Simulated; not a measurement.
# Mg4Pt2Si2, a composed functional: a self-consistent calculation at fixed positions

Program: an electronic-structure code (development build), plane waves with its own PAW datasets. The cell is strained, with displaced atoms. It was generated, and needn't be a real material.

## Input

Lengths are in Å, energies in eV and positions fractional. Keys for the starting density, mixing and convergence are left out.

```yaml
crystal:
  lattice:
    - [2.108793, 3.588222, -0.027821]
    - [-2.180342, 3.62953, 0.092393]
    - [-0.241389, 0.07486, 8.198502]
  atoms:
    - { symbol: Mg, position: [0.363605, 0.377925, 0.556164] }
    - { symbol: Mg, position: [0.64683, 0.637033, 0.049826] }
    - { symbol: Mg, position: [0.372369, 0.267097, 0.927242] }
    - { symbol: Mg, position: [0.623191, 0.72091, 0.410837] }
    - { symbol: Pt, position: [0.330668, 0.290061, 0.27112] }
    - { symbol: Pt, position: [0.765256, 0.622581, 0.745142] }
    - { symbol: Si, position: [0.054778, 0.048995, 0.236784] }
    - { symbol: Si, position: [0.045823, 0.974363, 0.773061] }
kpoints:
  mp_grid: { grid: [5, 5, 3], shift: [0.5, 0.0, 0.0] }
magnetization:
  spin_polarized: false
scf:
  occupations: { method: fermi_dirac }
  lower_state_search: "off"
hamiltonian:
  pseudopotentials: { kind: paw }
  xc: { exchange: { slater: 0.58, rpbe: 0.42 }, correlation: pbe }
basis:
  ecutwfc: 420
```

## Result

- Free energy: -33476.1158 eV per cell, -4184.5145 eV per atom (its zero depends on the PAW datasets)
- Energy extrapolated to zero smearing: -33476.0787 eV per cell
- Valence electrons: 84
- k-points at the start of the run: 38
- Spin: not polarised

Electrons near each atom are the smooth valence density's integral over a sphere (radii in Å: Mg 1.40, Pt 1.40, Si 1.40). The spheres may overlap, only waves up to 11 Å⁻¹ are summed, and the values aren't ionic charges.

| Atom | Electrons |
|---|---|
| Mg 1 | 9.35 |
| Mg 2 | 9.27 |
| Mg 3 | 9.31 |
| Mg 4 | 9.50 |
| Pt 5 | 17.65 |
| Pt 6 | 17.33 |
| Si 7 | 4.71 |
| Si 8 | 3.62 |

Long-wave Fourier components of the smooth valence density, as the integral over the cell of the density times exp(-iG·r), in electrons:

| h k l | d, Å | Re | Im |
|---|---|---|---|
| 0 0 1 | 8.188 | -1.40 | -0.38 |
| 0 0 2 | 4.094 | -9.58 | 6.74 |
| 0 1 0 | 3.714 | -21.9 | -3.37 |
| 1 0 0 | 3.653 | -22.3 | 0.61 |
| 1 1 0 | 3.608 | -27.1 | -1.06 |
| 0 1 1 | 3.459 | -8.27 | -7.11 |
| 1 0 -1 | 3.387 | 14.9 | -4.56 |
| 1 1 1 | 3.323 | 4.32 | -4.20 |
| 0 1 -1 | 3.310 | 11.4 | 4.30 |
| 1 0 1 | 3.288 | -11.9 | 9.68 |
| 1 1 -1 | 3.281 | -4.47 | -4.71 |
| 0 1 2 | 2.834 | 1.94 | 6.05 |
| 1 0 -2 | 2.782 | -12.0 | 2.74 |
| 1 1 2 | 2.730 | 6.74 | -6.22 |

This state isn't known to be the ground state.
